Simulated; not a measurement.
# TiTb, PBE: a self-consistent calculation at fixed positions

Program: an electronic-structure code (development build), plane waves with its own PAW datasets. The cell is a known structure type with other elements put in, at an estimated volume. It was generated, and needn't be a real material.

## Input

Lengths are in Å, energies in eV and positions fractional. Keys for the starting density, mixing and convergence are left out.

```yaml
crystal:
  lattice:
    - [3.54015945, 0.0, 0.0]
    - [0.0, 3.54015945, 0.0]
    - [0.0, 0.0, 3.54015945]
  atoms:
    - { symbol: Ti, position: [0.5, 0.5, 0.5], spin: 1.0 }
    - { symbol: Tb, position: [0.0, 0.0, 0.0], spin: -6.0 }
kpoints:
  mp_grid: { grid: [5, 5, 5], shift: [0.0, 0.0, 0.0] }
magnetization:
  spin_polarized: true
scf:
  occupations: { method: fermi_dirac }
hamiltonian:
  pseudopotentials: { kind: paw }
  xc: pbe
basis:
  ecutwfc: 420
```

## Result

- Free energy: -12442.8210 eV per cell, -6221.4105 eV per atom (its zero depends on the PAW datasets)
- Energy extrapolated to zero smearing: -12442.6926 eV per cell
- Valence electrons: 31
- k-points at the start of the run: 10
- Spin: collinear
- Total spin moment of the cell: about -5.4 μB

Electrons near each atom are the smooth valence density's integral over a sphere (radii in Å: Ti 1.40, Tb 1.40). The spheres may overlap, only waves up to 11 Å⁻¹ are summed, and the values aren't ionic charges. The spin moments are the program's own, from other spheres that don't overlap.

| Atom | Electrons | Spin moment, μB |
|---|---|---|
| Ti 1 | 10.80 | 0.51 |
| Tb 2 | 16.95 | -5.95 |

Long-wave Fourier components of the smooth valence density, as its integral over the cell times exp(-iG·r), in electrons:

| h k l | d, Å | Re | Im |
|---|---|---|---|
| 0 0 1 | 3.540 | 4.74 | 0.00 |
| 0 1 0 | 3.540 | 4.74 | 0.00 |
| 1 0 0 | 3.540 | 4.74 | 0.00 |
| 0 1 1 | 2.503 | 16.0 | 0.00 |
| 0 1 -1 | 2.503 | 16.0 | 0.00 |
| 1 0 1 | 2.503 | 16.0 | 0.00 |
| 1 0 -1 | 2.503 | 16.0 | 0.00 |
| 1 1 0 | 2.503 | 16.0 | 0.00 |
| 1 -1 0 | 2.503 | 16.0 | 0.00 |
| 1 1 1 | 2.044 | 2.91 | 0.00 |
| 1 1 -1 | 2.044 | 2.91 | 0.00 |
| 1 -1 1 | 2.044 | 2.91 | 0.00 |
| 1 -1 -1 | 2.044 | 2.91 | 0.00 |
| 0 0 2 | 1.770 | 10.5 | 0.00 |

This state isn't known to be the ground state. An open f shell has many self-consistent states, and a run often ends in a higher one.
